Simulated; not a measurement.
# BiAs, PBE: a self-consistent calculation at fixed positions

Program: an electronic-structure code (development build), plane waves with its own PAW datasets. The cell is a known structure type with other elements put in, then strained and with its atoms displaced. It was generated, and needn't be a real material.

## Input

Lengths are in Å, energies in eV and positions fractional. Keys for the starting density, mixing and convergence are left out.

```yaml
crystal:
  lattice:
    - [-0.088216, 3.210798, 3.185742]
    - [3.286778, -0.062488, 3.160013]
    - [3.323236, 3.221527, -0.098946]
  atoms:
    - { symbol: Bi, position: [0.019762, 0.046855, 0.967926] }
    - { symbol: As, position: [0.255633, 0.334272, 0.183097] }
kpoints:
  mp_grid: { grid: [5, 5, 5], shift: [0.5, 0.0, 0.5] }
magnetization:
  spin_polarized: false
scf:
  occupations: { method: methfessel_paxton, width: 0.0109 }
  lower_state_search: "off"
hamiltonian:
  pseudopotentials: { kind: paw }
  xc: pbe
basis:
  ecutwfc: 420
```

## Result

- Free energy: -17252.0818 eV per cell, -8626.0409 eV per atom (its zero depends on the PAW datasets)
- Energy extrapolated to zero smearing: -17252.0818 eV per cell
- Valence electrons: 30
- k-points at the start of the run: 63
- Spin: not polarised

Electrons near each atom are the smooth valence density's integral over a sphere (radii in Å: Bi 1.40, As 1.40). The spheres may overlap, only waves up to 11 Å⁻¹ are summed, and the values aren't ionic charges.

| Atom | Electrons |
|---|---|
| Bi 1 | 12.80 |
| As 2 | 13.97 |

Long-wave Fourier components of the smooth valence density, as its integral over the cell times exp(-iG·r), in electrons:

| h k l | d, Å | Re | Im |
|---|---|---|---|
| 0 0 1 | 3.834 | 14.3 | -8.58 |
| 1 0 0 | 3.814 | 9.25 | -12.7 |
| 0 1 0 | 3.778 | 3.45 | -12.7 |
| 1 1 1 | 3.682 | 10.9 | 9.21 |
| 0 1 1 | 3.347 | -1.94 | 0.36 |
| 1 0 1 | 3.247 | -1.28 | -3.28 |
| 1 1 0 | 3.220 | -1.13 | 2.17 |
| 1 0 -1 | 2.366 | 13.1 | -5.56 |
| 1 -1 0 | 2.350 | 13.0 | 4.93 |
| 0 1 -1 | 2.313 | 9.73 | -9.36 |
| 1 1 2 | 2.312 | 13.5 | 2.15 |
| 1 2 1 | 2.277 | 11.1 | -7.72 |
| 2 1 1 | 2.260 | 13.0 | -3.25 |
| 1 -1 -1 | 2.032 | 3.98 | 7.05 |

This state isn't known to be the ground state.
